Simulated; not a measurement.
# Th2H4, a composed functional: a self-consistent calculation at fixed positions

Program: an electronic-structure code (development build), plane waves with its own PAW datasets. The cell is strained, with displaced atoms. It was generated, and needn't be a real material.

## Input

Lengths are in Å, energies in eV and positions fractional. Keys for the starting density, mixing and convergence are left out.

```yaml
crystal:
  lattice:
    - [0.119052, 4.135789, 5.167658]
    - [2.113599, -2.022147, 2.59506]
    - [1.892796, 1.971271, -2.456551]
  atoms:
    - { symbol: Th, position: [0.988188, 0.995818, 0.983464] }
    - { symbol: Th, position: [0.492552, 0.48714, 0.507804] }
    - { symbol: H, position: [0.362655, 0.83324, 0.096499] }
    - { symbol: H, position: [0.866447, 0.41457, 0.684563] }
    - { symbol: H, position: [0.137798, 0.589202, 0.363001] }
    - { symbol: H, position: [0.612065, 0.119204, 0.856464] }
kpoints:
  mp_grid: { grid: [2, 3, 3], shift: [0, 0, 0] }
magnetization:
  spin_polarized: false
scf:
  occupations: { method: gaussian, width: 0.0565 }
hamiltonian:
  pseudopotentials: { kind: paw }
  xc:
    exchange: pbe
    correlation: pbe
    exx: { coeff: 0.312, omega: 0.269 }
basis:
  ecutwfc: 420
```

## Result

The hybrid ran on the mesh above. Its free energy and density were then corrected to a 3×5×6 mesh, by adding the change that a PBE run showed between the two meshes.

- Free energy: -26540.1132 eV per cell, -4423.3522 eV per atom (its zero depends on the PAW datasets)
- Valence electrons: 28
- k-points at the start of the run: 10
- Spin: not polarised

Electrons near each atom are the smooth valence density's integral over a sphere (radii in Å: Th 1.40, H 0.66). The spheres may overlap, only waves up to 11 Å⁻¹ are summed, and the values aren't ionic charges.

| Atom | Electrons |
|---|---|
| Th 1 | 8.45 |
| Th 2 | 8.48 |
| H 3 | 0.70 |
| H 4 | 0.70 |
| H 5 | 0.69 |
| H 6 | 0.70 |

Long-wave Fourier components of the smooth valence density, as its integral over the cell times exp(-iG·r), in electrons:

| h k l | d, Å | Re | Im |
|---|---|---|---|
| 1 0 0 | 6.448 | -0.11 | 0.12 |
| 0 1 0 | 3.470 | -0.38 | -0.09 |
| 0 0 1 | 3.279 | 0.28 | 0.98 |
| 1 1 0 | 3.256 | 8.53 | 1.04 |
| 2 0 0 | 3.224 | 8.22 | 1.04 |
| 0 1 -1 | 3.132 | 7.81 | 0.21 |
| 1 1 -1 | 3.103 | 0.08 | -0.78 |
| 1 0 -1 | 3.047 | 7.81 | 0.31 |
| 1 -1 0 | 2.888 | 4.29 | 0.15 |
| 1 0 1 | 2.812 | 3.84 | 0.49 |
| 1 -1 1 | 2.599 | 0.12 | 0.37 |
| 2 1 0 | 2.551 | -0.18 | -0.35 |
| 2 1 -1 | 2.550 | 2.64 | 0.42 |
| 2 0 -1 | 2.422 | 0.31 | -0.06 |

This state isn't known to be the ground state.
